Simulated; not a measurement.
# MoI2O2, PBE with spin-orbit coupling: a self-consistent calculation at fixed positions

Program: an electronic-structure code (development build), plane waves with its own PAW datasets. The cell is a known structure type with other elements put in, at an estimated volume. It was generated, and needn't be a real material.

## Input

Lengths are in Å, energies in eV and positions fractional. Keys for the starting density, mixing and convergence are left out.

```yaml
crystal:
  lattice:
    - [0.0, 3.953094, 0.0]
    - [3.794662, 0.0, 0.0]
    - [1.897331, 1.976547, -8.416763]
  atoms:
    - { symbol: Mo, position: [0.0, 0.0, 0.0] }
    - { symbol: I, position: [0.16072, 0.16072, 0.67856] }
    - { symbol: I, position: [0.83928, 0.83928, 0.32144] }
    - { symbol: O, position: [0.5, 0.0, 0.0] }
    - { symbol: O, position: [0.0, 0.5, 0.0] }
kpoints:
  mp_grid: { grid: [5, 5, 2], shift: [0.0, 0.5, 0.5] }
magnetization:
  noncollinear: true
  spin_orbit: true
scf:
  occupations: { method: methfessel_paxton, width: 0.016 }
hamiltonian:
  pseudopotentials: { kind: paw_fr }
  xc: pbe
basis:
  ecutwfc: 420
```

## Result

- Free energy: -21124.5401 eV per cell, -4224.9080 eV per atom (its zero depends on the PAW datasets)
- Energy extrapolated to zero smearing: -21124.5401 eV per cell
- Valence electrons: 60
- k-points at the start of the run: 25
- Spin: spinor wavefunctions, with every site's spin moment under 0.01 μB

Electrons near each atom are the smooth valence density's integral over a sphere (radii in Å: Mo 1.40, I 1.40, O 0.95). The spheres may overlap, only waves up to 11 Å⁻¹ are summed, and the values aren't ionic charges.

| Atom | Electrons |
|---|---|
| Mo 1 | 13.16 |
| I 2 | 15.05 |
| I 3 | 15.05 |
| O 4 | 5.64 |
| O 5 | 5.73 |

Long-wave Fourier components of the smooth valence density, as its integral over the cell times exp(-iG·r), in electrons:

| h k l | d, Å | Re | Im |
|---|---|---|---|
| 0 0 1 | 8.417 | 10.6 | 0.00 |
| 0 0 2 | 4.208 | 4.24 | 0.00 |
| 1 0 0 | 3.848 | 22.1 | 0.00 |
| 1 0 1 | 3.848 | 22.1 | 0.00 |
| 0 1 0 | 3.702 | 21.5 | 0.00 |
| 0 1 1 | 3.702 | 21.5 | 0.00 |
| 1 0 2 | 3.232 | -13.3 | 0.00 |
| 1 0 -1 | 3.232 | -13.3 | 0.00 |
| 0 1 2 | 3.143 | -13.0 | 0.00 |
| 0 1 -1 | 3.143 | -13.0 | 0.00 |
| 0 0 3 | 2.806 | 34.0 | 0.00 |
| 1 1 1 | 2.737 | 17.1 | 0.00 |
| 1 -1 0 | 2.737 | 17.1 | 0.00 |
| 1 1 0 | 2.603 | -9.14 | 0.00 |

This state isn't known to be the ground state.
